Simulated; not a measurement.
# Au2Br6Cs2, r2SCAN: a self-consistent calculation at fixed positions

Program: an electronic-structure code (development build), plane waves with its own PAW datasets. The cell is a known structure type with other elements put in, then strained and with its atoms displaced. It was generated, and needn't be a real material.

## Input

Lengths are in Å, energies in eV and positions fractional. Keys for the starting density, mixing and convergence are left out.

```yaml
crystal:
  lattice:
    - [3.376599, 5.656026, -0.141038]
    - [-3.397486, 5.668085, 0.006157]
    - [-0.126506, -0.066928, 5.730599]
  atoms:
    - { symbol: Au, position: [0.994708, 0.00598, 0.001005] }
    - { symbol: Au, position: [0.980526, 0.027472, 0.557491] }
    - { symbol: Br, position: [0.184393, 0.622286, 0.275912] }
    - { symbol: Br, position: [0.346858, 0.854337, 0.755922] }
    - { symbol: Br, position: [0.187895, 0.200293, 0.240836] }
    - { symbol: Br, position: [0.807963, 0.390055, 0.748612] }
    - { symbol: Br, position: [0.623414, 0.198418, 0.210644] }
    - { symbol: Br, position: [0.816333, 0.84697, 0.791665] }
    - { symbol: Cs, position: [0.670702, 0.674178, 0.239773] }
    - { symbol: Cs, position: [0.356951, 0.294621, 0.738648] }
kpoints:
  mp_grid: { grid: [3, 3, 3], shift: [0.5, 0.5, 0.5] }
magnetization:
  spin_polarized: false
scf:
  occupations: { method: methfessel_paxton, width: 0.0289 }
  lower_state_search: "off"
hamiltonian:
  pseudopotentials: { kind: paw }
  xc: r2scan
basis:
  ecutwfc: 500
```

## Result

- Free energy: -54457.0935 eV per cell, -5445.7094 eV per atom (its zero depends on the PAW datasets)
- Energy extrapolated to zero smearing: -54457.0934 eV per cell
- Valence electrons: 98
- k-points at the start of the run: 14
- Spin: not polarised

Electrons near each atom are the smooth valence density's integral over a sphere (radii in Å: Au 1.40, Br 1.40, Cs 1.40). The spheres may overlap, only waves up to 11 Å⁻¹ are summed, and the values aren't ionic charges.

| Atom | Electrons |
|---|---|
| Au 1 | 18.29 |
| Au 2 | 18.23 |
| Br 3 | 6.23 |
| Br 4 | 6.43 |
| Br 5 | 6.27 |
| Br 6 | 6.37 |
| Br 7 | 6.30 |
| Br 8 | 6.62 |
| Cs 9 | 6.78 |
| Cs 10 | 6.83 |

Long-wave Fourier components of the smooth valence density, as its integral over the cell times exp(-iG·r), in electrons:

| h k l | d, Å | Re | Im |
|---|---|---|---|
| 0 1 0 | 5.821 | 29.6 | -5.21 |
| 1 0 0 | 5.799 | 27.0 | 2.50 |
| 0 0 1 | 5.725 | 3.32 | 5.68 |
| 1 1 0 | 5.661 | 26.1 | -0.18 |
| 1 0 -1 | 4.179 | 2.38 | -3.26 |
| 0 1 1 | 4.135 | 3.40 | 9.65 |
| 1 1 -1 | 4.074 | -1.69 | -4.35 |
| 0 1 -1 | 4.031 | 2.13 | -6.12 |
| 1 1 1 | 3.978 | 2.45 | 6.39 |
| 1 0 1 | 3.977 | -1.51 | 5.94 |
| 1 -1 0 | 3.385 | 26.1 | 2.08 |
| 1 2 0 | 3.302 | 26.0 | -1.79 |
| 2 1 0 | 3.290 | 26.1 | 1.80 |
| 1 -1 -1 | 2.971 | 0.71 | -5.88 |

This state isn't known to be the ground state.
